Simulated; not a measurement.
# Ba2O5NFH3, a composed functional: a self-consistent calculation at fixed positions

Program: an electronic-structure code (development build), plane waves with its own PAW datasets. The cell is a crystal's, with a point defect. It was generated, and needn't be a real material.

## Input

Lengths are in Å, energies in eV and positions fractional. Keys for the starting density, mixing and convergence are left out.

```yaml
crystal:
  lattice:
    - [3.479905, 6.115835, 0.005089]
    - [-3.447891, 6.097353, 0.017531]
    - [-0.00685, 0.00719, 3.831704]
  atoms:
    - { symbol: Ba, position: [0.330298, 0.326047, 0.001301] }
    - { symbol: Ba, position: [0.665957, 0.663921, 0.002705] }
    - { symbol: O, position: [0.176816, 0.998124, 0.999386] }
    - { symbol: O, position: [0.002144, 0.821247, 0.007279] }
    - { symbol: O, position: [0.822881, 0.174744, 0.001226] }
    - { symbol: "N", position: [0.000676, 0.002578, 0.991239] }
    - { symbol: F, position: [0.446885, 0.549869, 0.515053] }
    - { symbol: O, position: [0.550512, 0.005105, 0.50286] }
    - { symbol: O, position: [0.003321, 0.444076, 0.496551] }
    - { symbol: H, position: [0.323536, 0.684503, 0.509042] }
    - { symbol: H, position: [0.686021, 0.998037, 0.490831] }
    - { symbol: H, position: [0.99187, 0.321386, 0.502592] }
kpoints:
  mp_grid: { grid: [3, 3, 5], shift: [0.5, 0.0, 0.0] }
magnetization:
  spin_polarized: false
scf:
  occupations: { method: fermi_dirac }
  lower_state_search: "off"
hamiltonian:
  pseudopotentials: { kind: paw }
  xc: { exchange: pbe, correlation: pbe }
basis:
  ecutwfc: 420
```

## Result

- Free energy: -15977.0341 eV per cell, -1331.4195 eV per atom (its zero depends on the PAW datasets)
- Energy extrapolated to zero smearing: -15976.9817 eV per cell
- Valence electrons: 65
- k-points at the start of the run: 23
- Spin: not polarised

Electrons near each atom are the smooth valence density's integral over a sphere (radii in Å: Ba 1.40, O 0.95, N 1.02, F 0.96, H 0.66). The spheres may overlap, only waves up to 11 Å⁻¹ are summed, and the values aren't ionic charges.

| Atom | Electrons |
|---|---|
| Ba 1 | 7.37 |
| Ba 2 | 7.36 |
| O 3 | 6.07 |
| O 4 | 5.98 |
| O 5 | 6.10 |
| N 6 | 7.03 |
| F 7 | 6.88 |
| O 8 | 5.85 |
| O 9 | 5.88 |
| H 10 | 1.26 |
| H 11 | 1.17 |
| H 12 | 1.25 |

Long-wave Fourier components of the smooth valence density, as its integral over the cell times exp(-iG·r), in electrons:

| h k l | d, Å | Re | Im |
|---|---|---|---|
| 1 1 0 | 6.106 | 3.20 | -0.08 |
| 1 0 0 | 6.040 | 2.02 | -0.56 |
| 0 1 0 | 6.012 | 2.15 | -0.31 |
| 0 0 1 | 3.832 | 10.3 | 0.38 |
| 2 1 0 | 3.518 | 6.40 | -2.82 |
| 1 2 0 | 3.502 | 6.47 | 3.94 |
| 1 -1 0 | 3.464 | 7.38 | 3.09 |
| 1 1 1 | 3.251 | 11.5 | 0.40 |
| 1 1 -1 | 3.240 | 11.2 | -1.00 |
| 0 1 1 | 3.239 | 13.0 | -0.21 |
| 1 0 -1 | 3.237 | 12.7 | 0.91 |
| 1 0 1 | 3.234 | 13.2 | -0.43 |
| 0 1 -1 | 3.224 | 13.0 | 0.25 |
| 2 2 0 | 3.053 | 11.1 | -0.29 |

This state isn't known to be the ground state.
